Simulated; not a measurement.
# RbHgN3O6, a composed functional: a self-consistent calculation at fixed positions

Program: an electronic-structure code (development build), plane waves with its own PAW datasets. The cell is strained, with displaced atoms. It was generated, and needn't be a real material.

## Input

Lengths are in Å, energies in eV and positions fractional. Keys for the starting density, mixing and convergence are left out.

```yaml
crystal:
  lattice:
    - [5.65889, 0.063065, -0.001631]
    - [0.063065, 5.581488, 0.211453]
    - [-0.001631, 0.211453, 5.464911]
  atoms:
    - { symbol: Rb, position: [0.000582, 0.996044, 0.983917] }
    - { symbol: Hg, position: [0.518503, 0.47849, 0.499683] }
    - { symbol: "N", position: [0.001175, 0.488508, 0.506747] }
    - { symbol: "N", position: [0.510419, 0.991292, 0.493564] }
    - { symbol: "N", position: [0.5063, 0.484569, 0.001518] }
    - { symbol: O, position: [0.005399, 0.245227, 0.483459] }
    - { symbol: O, position: [0.008125, 0.763074, 0.499761] }
    - { symbol: O, position: [0.499052, 0.994443, 0.243989] }
    - { symbol: O, position: [0.489684, 0.9943, 0.752371] }
    - { symbol: O, position: [0.239458, 0.499101, 0.998082] }
    - { symbol: O, position: [0.768421, 0.498506, 0.010491] }
kpoints:
  mp_grid: { grid: [3, 3, 4], shift: [0.5, 0.0, 0.5] }
magnetization:
  spin_polarized: false
scf:
  occupations: { method: methfessel_paxton, width: 0.2814 }
  lower_state_search: "off"
hamiltonian:
  pseudopotentials: { kind: paw }
  xc: { exchange: r2scan, correlation: pbesol }
basis:
  ecutwfc: 500
```

## Result

- Free energy: -21676.0774 eV per cell, -1970.5525 eV per atom (its zero depends on the PAW datasets)
- Energy extrapolated to zero smearing: -21676.0531 eV per cell
- Valence electrons: 80
- k-points at the start of the run: 18
- Spin: not polarised

Electrons near each atom are the smooth valence density's integral over a sphere (radii in Å: Rb 1.40, Hg 1.40, N 1.02, O 0.95). The spheres may overlap, only waves up to 11 Å⁻¹ are summed, and the values aren't ionic charges.

| Atom | Electrons |
|---|---|
| Rb 1 | 7.46 |
| Hg 2 | 18.42 |
| N 3 | 4.88 |
| N 4 | 5.08 |
| N 5 | 4.71 |
| O 6 | 5.61 |
| O 7 | 5.42 |
| O 8 | 5.61 |
| O 9 | 5.53 |
| O 10 | 5.44 |
| O 11 | 5.47 |

Long-wave Fourier components of the smooth valence density, as its integral over the cell times exp(-iG·r), in electrons:

| h k l | d, Å | Re | Im |
|---|---|---|---|
| 1 0 0 | 5.658 | -13.4 | 1.54 |
| 0 1 0 | 5.568 | -13.9 | -2.30 |
| 0 0 1 | 5.453 | -14.2 | -0.18 |
| 0 1 1 | 4.054 | 6.06 | 2.23 |
| 1 1 0 | 4.014 | 6.86 | -0.17 |
| 1 0 -1 | 3.930 | 6.71 | -1.92 |
| 1 -1 0 | 3.925 | 6.03 | -3.74 |
| 1 0 1 | 3.923 | 8.02 | -1.13 |
| 0 1 -1 | 3.755 | 6.62 | 1.15 |
| 1 1 1 | 3.319 | -1.09 | 0.64 |
| 1 -1 -1 | 3.272 | -0.49 | 1.76 |
| 1 1 -1 | 3.153 | -0.12 | -0.09 |
| 1 -1 1 | 3.105 | 0.16 | 2.29 |
| 2 0 0 | 2.829 | 32.2 | -3.17 |

This state isn't known to be the ground state.
